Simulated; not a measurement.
# Rb4Na2Cr2F12, a composed functional: a self-consistent calculation at fixed positions

Program: an electronic-structure code (development build), plane waves with its own PAW datasets. The cell is strained, with displaced atoms. It was generated, and needn't be a real material.

## Input

Lengths are in Å, energies in eV and positions fractional. Keys for the starting density, mixing and convergence are left out.

```yaml
crystal:
  lattice:
    - [-4.228298, -0.096004, 4.35419]
    - [4.27617, -0.126866, 4.402062]
    - [-0.030862, 8.313442, -0.22287]
  atoms:
    - { symbol: Rb, position: [0.015789, 0.506467, 0.25201] }
    - { symbol: Rb, position: [0.488169, 0.9765, 0.731897] }
    - { symbol: Rb, position: [0.010316, 0.489597, 0.75491] }
    - { symbol: Rb, position: [0.507593, 0.003439, 0.238658] }
    - { symbol: Na, position: [0.972074, 0.053494, 0.506944] }
    - { symbol: Na, position: [0.468151, 0.471979, 0.972336] }
    - { symbol: Cr, position: [0.029164, 0.025358, 0.001009] }
    - { symbol: Cr, position: [0.488629, 0.475848, 0.498417] }
    - { symbol: F, position: [0.243101, 0.74453, 0.496482] }
    - { symbol: F, position: [0.763577, 0.228755, 0.982001] }
    - { symbol: F, position: [0.029463, 0.017776, 0.253015] }
    - { symbol: F, position: [0.520942, 0.506278, 0.748679] }
    - { symbol: F, position: [0.229975, 0.777715, 0.997111] }
    - { symbol: F, position: [0.722944, 0.270144, 0.504962] }
    - { symbol: F, position: [0.066623, 0.014858, 0.768902] }
    - { symbol: F, position: [0.532787, 0.474027, 0.272037] }
    - { symbol: F, position: [0.205983, 0.254211, 0.007885] }
    - { symbol: F, position: [0.739997, 0.715617, 0.496072] }
    - { symbol: F, position: [0.244957, 0.207856, 0.488615] }
    - { symbol: F, position: [0.807234, 0.780958, 0.980735] }
kpoints:
  mp_grid: { grid: [3, 3, 2], shift: [0.0, 0.0, 0.0] }
magnetization:
  spin_polarized: false
scf:
  occupations: { method: fermi_dirac }
  lower_state_search: "off"
hamiltonian:
  pseudopotentials: { kind: paw }
  xc: { exchange: { pbe: 0.44, rpw86: 0.56 }, correlation: pbe }
basis:
  ecutwfc: 420
```

## Result

- Free energy: -32679.3777 eV per cell, -1633.9689 eV per atom (its zero depends on the PAW datasets)
- Energy extrapolated to zero smearing: -32678.9694 eV per cell
- Valence electrons: 166
- k-points at the start of the run: 10
- Spin: not polarised

Electrons near each atom are the smooth valence density's integral over a sphere (radii in Å: Rb 1.40, Na 1.40, Cr 1.40, F 0.96). The spheres may overlap, only waves up to 11 Å⁻¹ are summed, and the values aren't ionic charges.

| Atom | Electrons |
|---|---|
| Rb 1 | 7.47 |
| Rb 2 | 7.48 |
| Rb 3 | 7.47 |
| Rb 4 | 7.46 |
| Na 5 | 8.85 |
| Na 6 | 8.66 |
| Cr 7 | 14.03 |
| Cr 8 | 13.45 |
| F 9 | 6.65 |
| F 10 | 6.68 |
| F 11 | 6.68 |
| F 12 | 6.71 |
| F 13 | 6.71 |
| F 14 | 6.74 |
| F 15 | 6.71 |
| F 16 | 6.70 |
| F 17 | 6.77 |
| F 18 | 6.66 |
| F 19 | 6.69 |
| F 20 | 6.67 |

Long-wave Fourier components of the smooth valence density, as the integral over the cell of the density times exp(-iG·r), in electrons:

| h k l | d, Å | Re | Im |
|---|---|---|---|
| 0 0 1 | 8.305 | -0.83 | 2.39 |
| 0 1 0 | 6.130 | 2.09 | -9.26 |
| 1 0 0 | 6.064 | 3.96 | -6.55 |
| 0 1 -1 | 5.033 | 15.0 | 1.86 |
| 1 0 -1 | 4.972 | 15.8 | -3.15 |
| 0 1 1 | 4.837 | 10.9 | -0.30 |
| 1 0 1 | 4.826 | 16.2 | -5.86 |
| 1 1 0 | 4.373 | 37.7 | -7.18 |
| 1 -1 0 | 4.252 | 36.9 | -4.94 |
| 0 0 2 | 4.152 | 38.1 | 7.30 |
| 1 1 -1 | 3.956 | -3.77 | 0.35 |
| 1 -1 1 | 3.795 | -0.29 | 2.38 |
| 1 1 1 | 3.789 | 2.73 | 4.18 |
| 1 -1 -1 | 3.774 | 1.58 | 1.24 |

This state isn't known to be the ground state. Spin polarisation was switched off, and a magnetic state may lie much lower.
